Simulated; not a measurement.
# S2F2Tb2O, a composed functional: a self-consistent calculation at fixed positions

Program: an electronic-structure code (development build), plane waves with its own PAW datasets. The cell is a crystal's, with a point defect. It was generated, and needn't be a real material.

## Input

Lengths are in Å, energies in eV and positions fractional. Keys for the starting density, mixing and convergence are left out.

```yaml
crystal:
  lattice:
    - [3.815664, 0.047303, 0.004445]
    - [0.047303, 3.777664, 0.034714]
    - [0.007978, 0.062305, 6.761928]
  atoms:
    - { symbol: S, position: [0.284646, 0.2128, 0.665947] }
    - { symbol: S, position: [0.746161, 0.747223, 0.363141] }
    - { symbol: F, position: [0.700411, 0.167059, 0.003874] }
    - { symbol: F, position: [0.204004, 0.796942, 0.024348] }
    - { symbol: Tb, position: [0.271656, 0.257621, 0.240759] }
    - { symbol: Tb, position: [0.778656, 0.733497, 0.770138] }
    - { symbol: O, position: [0.683134, 0.200279, 0.501658] }
kpoints:
  mp_grid: { grid: [5, 5, 3], shift: [0.5, 0.0, 0.5] }
magnetization:
  spin_polarized: false
scf:
  occupations: { method: methfessel_paxton, width: 0.0122 }
  lower_state_search: "off"
hamiltonian:
  pseudopotentials: { kind: paw }
  xc: { exchange: { rpw86: 0.28, slater: 0.72 }, correlation: vwn5 }
basis:
  ecutwfc: 420
```

## Result

- Free energy: -23602.8795 eV per cell, -3371.8399 eV per atom (its zero depends on the PAW datasets)
- Energy extrapolated to zero smearing: -23602.8794 eV per cell
- Valence electrons: 70
- k-points at the start of the run: 38
- Spin: not polarised

Electrons near each atom are the smooth valence density's integral over a sphere (radii in Å: S 1.32, F 0.96, Tb 1.40, O 0.95). The spheres may overlap, only waves up to 11 Å⁻¹ are summed, and the values aren't ionic charges.

| Atom | Electrons |
|---|---|
| S 1 | 5.58 |
| S 2 | 5.51 |
| F 3 | 6.72 |
| F 4 | 6.72 |
| Tb 5 | 16.96 |
| Tb 6 | 16.95 |
| O 7 | 5.63 |

Long-wave Fourier components of the smooth valence density, as its integral over the cell times exp(-iG·r), in electrons:

| h k l | d, Å | Re | Im |
|---|---|---|---|
| 0 0 1 | 6.761 | 4.83 | -0.69 |
| 1 0 0 | 3.815 | -2.39 | 4.39 |
| 0 1 0 | 3.776 | 4.98 | -3.98 |
| 0 0 2 | 3.381 | -11.0 | -0.05 |
| 1 0 1 | 3.325 | -18.2 | -0.63 |
| 0 1 1 | 3.323 | -16.5 | 4.82 |
| 1 0 -1 | 3.320 | 22.6 | -7.01 |
| 0 1 -1 | 3.271 | 21.7 | 5.44 |
| 1 1 0 | 2.718 | -14.0 | 9.17 |
| 1 -1 0 | 2.651 | 11.3 | -6.95 |
| 0 1 2 | 2.542 | 0.37 | -3.76 |
| 1 1 1 | 2.534 | 6.79 | 0.34 |
| 1 0 2 | 2.533 | -9.90 | 5.12 |
| 1 0 -2 | 2.527 | 6.28 | 4.17 |

This state isn't known to be the ground state.
